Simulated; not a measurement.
# Se4Th2, PBE with spin-orbit coupling: a self-consistent calculation at fixed positions

Program: an electronic-structure code (development build), plane waves with its own PAW datasets. The cell is a known structure type with other elements put in, then strained and with its atoms displaced. It was generated, and needn't be a real material.

## Input

Lengths are in Å, energies in eV and positions fractional. Keys for the starting density, mixing and convergence are left out.

```yaml
crystal:
  lattice:
    - [4.115218, 0.014554, -0.020621]
    - [0.014554, 4.169521, -0.014908]
    - [-0.042072, -0.030416, 8.419569]
  atoms:
    - { symbol: Se, position: [0.998791, 0.00343, 0.997696] }
    - { symbol: Se, position: [0.49519, 0.489476, 0.997621] }
    - { symbol: Se, position: [0.498132, 0.004373, 0.633425] }
    - { symbol: Se, position: [0.98692, 0.499795, 0.375428] }
    - { symbol: Th, position: [0.497189, 0.01023, 0.272754] }
    - { symbol: Th, position: [0.996564, 0.497774, 0.738836] }
kpoints:
  mp_grid: { grid: [5, 4, 2], shift: [0.5, 0.5, 0.5] }
magnetization:
  noncollinear: true
  spin_orbit: true
scf:
  occupations: { method: fermi_dirac }
hamiltonian:
  pseudopotentials: { kind: paw_fr }
  xc: pbe
basis:
  ecutwfc: 420
```

## Result

- Free energy: -48499.8317 eV per cell, -8083.3053 eV per atom (its zero depends on the PAW datasets)
- Energy extrapolated to zero smearing: -48499.7744 eV per cell
- Valence electrons: 88
- k-points at the start of the run: 20
- Spin: spinor wavefunctions, with every site's spin moment under 0.01 μB

Electrons near each atom are the smooth valence density's integral over a sphere (radii in Å: Se 1.40, Th 1.40). The spheres may overlap, only waves up to 11 Å⁻¹ are summed, and the values aren't ionic charges.

| Atom | Electrons |
|---|---|
| Se 1 | 15.11 |
| Se 2 | 15.12 |
| Se 3 | 15.16 |
| Se 4 | 15.15 |
| Th 5 | 8.53 |
| Th 6 | 8.57 |

Long-wave Fourier components of the smooth valence density, as the integral over the cell of the density times exp(-iG·r), in electrons:

| h k l | d, Å | Re | Im |
|---|---|---|---|
| 0 0 1 | 8.419 | 7.29 | 1.11 |
| 0 0 2 | 4.210 | 12.1 | 1.77 |
| 0 1 0 | 4.169 | -0.01 | -2.01 |
| 1 0 0 | 4.115 | -0.02 | 0.65 |
| 0 1 -1 | 3.747 | 0.13 | -7.65 |
| 0 1 1 | 3.726 | 0.09 | 6.13 |
| 1 0 -1 | 3.712 | -0.67 | 6.02 |
| 1 0 1 | 3.683 | 0.56 | -7.87 |
| 0 1 -2 | 2.973 | -0.86 | 19.5 |
| 1 0 -2 | 2.957 | 2.06 | -20.3 |
| 0 1 2 | 2.952 | -1.24 | -20.7 |
| 1 1 0 | 2.939 | -7.34 | 0.20 |
| 1 0 2 | 2.928 | 0.10 | 19.7 |
| 1 -1 0 | 2.919 | -7.16 | -1.68 |

This state isn't known to be the ground state.
